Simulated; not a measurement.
# ReCa2Br6, PBE with spin-orbit coupling: a self-consistent calculation at fixed positions

Program: an electronic-structure code (development build), plane waves with its own PAW datasets. The cell is a known structure type with other elements put in, then strained and with its atoms displaced. It was generated, and needn't be a real material.

## Input

Lengths are in Å, energies in eV and positions fractional. Keys for the starting density, mixing and convergence are left out.

```yaml
crystal:
  lattice:
    - [0.226189, 4.820544, 4.954964]
    - [5.110113, 0.193246, 4.987907]
    - [5.227326, 4.970701, 0.076033]
  atoms:
    - { symbol: Re, position: [0.992513, 0.977988, 0.03644] }
    - { symbol: Ca, position: [0.234793, 0.245576, 0.259226] }
    - { symbol: Ca, position: [0.747439, 0.748567, 0.762346] }
    - { symbol: Br, position: [0.787344, 0.242178, 0.231588] }
    - { symbol: Br, position: [0.233506, 0.755952, 0.235841] }
    - { symbol: Br, position: [0.242055, 0.733551, 0.758179] }
    - { symbol: Br, position: [0.739577, 0.218837, 0.765878] }
    - { symbol: Br, position: [0.243909, 0.249181, 0.747639] }
    - { symbol: Br, position: [0.756514, 0.777185, 0.242027] }
kpoints:
  mp_grid: { grid: [3, 3, 3], shift: [0.5, 0.5, 0.0] }
magnetization:
  noncollinear: true
  spin_orbit: true
scf:
  occupations: { method: fermi_dirac }
hamiltonian:
  pseudopotentials: { kind: paw_fr }
  xc: pbe
basis:
  ecutwfc: 420
```

## Result

- Free energy: -31235.2737 eV per cell, -3470.5860 eV per atom (its zero depends on the PAW datasets)
- Energy extrapolated to zero smearing: -31235.2066 eV per cell
- Valence electrons: 77
- k-points at the start of the run: 14
- Spin: spinor wavefunctions, with every site's spin moment under 0.01 μB

Electrons near each atom are the smooth valence density's integral over a sphere (radii in Å: Re 1.40, Ca 1.40, Br 1.40). The spheres may overlap, only waves up to 11 Å⁻¹ are summed, and the values aren't ionic charges.

| Atom | Electrons |
|---|---|
| Re 1 | 14.52 |
| Ca 2 | 8.20 |
| Ca 3 | 8.20 |
| Br 4 | 6.28 |
| Br 5 | 6.60 |
| Br 6 | 6.12 |
| Br 7 | 6.18 |
| Br 8 | 6.15 |
| Br 9 | 6.51 |

Long-wave Fourier components of the smooth valence density, as its integral over the cell times exp(-iG·r), in electrons:

| h k l | d, Å | Re | Im |
|---|---|---|---|
| 1 1 1 | 5.876 | 11.8 | -0.60 |
| 0 0 1 | 5.760 | 14.5 | -2.74 |
| 0 1 0 | 5.576 | 14.4 | 1.67 |
| 1 0 0 | 5.530 | 15.2 | 0.47 |
| 0 1 1 | 5.045 | 7.23 | -1.19 |
| 1 1 0 | 4.932 | 6.75 | 3.40 |
| 1 0 1 | 4.790 | 6.79 | -3.00 |
| 1 1 2 | 3.601 | 14.4 | -5.14 |
| 1 2 1 | 3.565 | 14.6 | 3.28 |
| 1 0 -1 | 3.490 | 14.3 | 5.96 |
| 2 1 1 | 3.450 | 14.4 | -1.12 |
| 0 1 -1 | 3.423 | 13.9 | 5.01 |
| 1 -1 0 | 3.359 | 14.4 | 1.30 |
| 1 2 2 | 3.104 | 10.7 | -1.34 |

This state isn't known to be the ground state.
